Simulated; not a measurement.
# Co7, r2SCAN: a self-consistent calculation at fixed positions

Program: an electronic-structure code (development build), plane waves with its own PAW datasets. The system is an isolated atom, molecule or cluster in a periodic box.

## Input

Lengths are in Å, energies in eV and positions fractional. Keys for the starting density, mixing and convergence are left out.

```yaml
crystal:
  lattice:
    - [13.967418, 0.0, 0.0]
    - [0.0, 13.967418, 0.0]
    - [0.0, 0.0, 13.967418]
  atoms:
    - { symbol: Co, position: [0.371517786, 0.371517786, 0.5] }
    - { symbol: Co, position: [0.628482214, 0.628482214, 0.5] }
    - { symbol: Co, position: [0.628482214, 0.5, 0.371517786] }
    - { symbol: Co, position: [0.5, 0.5, 0.5] }
    - { symbol: Co, position: [0.5, 0.628482214, 0.371517786] }
    - { symbol: Co, position: [0.5, 0.371517786, 0.628482214] }
    - { symbol: Co, position: [0.371517786, 0.5, 0.628482214] }
kpoints:
  mp_grid: { grid: [1, 1, 1], shift: [0.0, 0.0, 0.0] }
magnetization:
  spin_polarized: false
scf:
  occupations: { method: fermi_dirac }
  lower_state_search: "off"
hamiltonian:
  pseudopotentials: { kind: paw }
  xc: r2scan
basis:
  ecutwfc: 500
```

## Result

- Free energy: -35891.5605 eV per cell, -5127.3658 eV per atom (its zero depends on the PAW datasets)
- Energy extrapolated to zero smearing: -35891.0872 eV per cell
- Valence electrons: 119
- k-points at the start of the run: 1
- Spin: not polarised

Electrons near each atom are the smooth valence density's integral over a sphere (radii in Å: Co 1.39). The spheres may overlap, only waves up to 11 Å⁻¹ are summed, and the values aren't ionic charges.

| Atom | Electrons |
|---|---|
| Co 1 | 16.08 |
| Co 2 | 16.08 |
| Co 3 | 16.08 |
| Co 4 | 16.32 |
| Co 5 | 16.08 |
| Co 6 | 16.08 |
| Co 7 | 16.08 |

Long-wave Fourier components of the smooth valence density, as its integral over the cell times exp(-iG·r), in electrons:

| h k l | d, Å | Re | Im |
|---|---|---|---|
| 0 0 1 | 13.967 | -96.5 | 0.00 |
| 0 1 0 | 13.967 | -96.5 | 0.00 |
| 1 0 0 | 13.967 | -96.5 | 0.00 |
| 0 1 1 | 9.877 | 95.2 | 0.00 |
| 0 1 -1 | 9.877 | 60.6 | 0.00 |
| 1 0 1 | 9.877 | 95.2 | 0.00 |
| 1 0 -1 | 9.877 | 60.6 | 0.00 |
| 1 1 0 | 9.877 | 60.6 | 0.00 |
| 1 -1 0 | 9.877 | 95.2 | 0.00 |
| 1 1 1 | 8.064 | -79.7 | 0.00 |
| 1 1 -1 | 8.064 | -12.2 | 0.00 |
| 1 -1 1 | 8.064 | -79.7 | 0.00 |
| 1 -1 -1 | 8.064 | -79.7 | 0.00 |
| 0 0 2 | 6.984 | 45.4 | 0.00 |

This state isn't known to be the ground state.
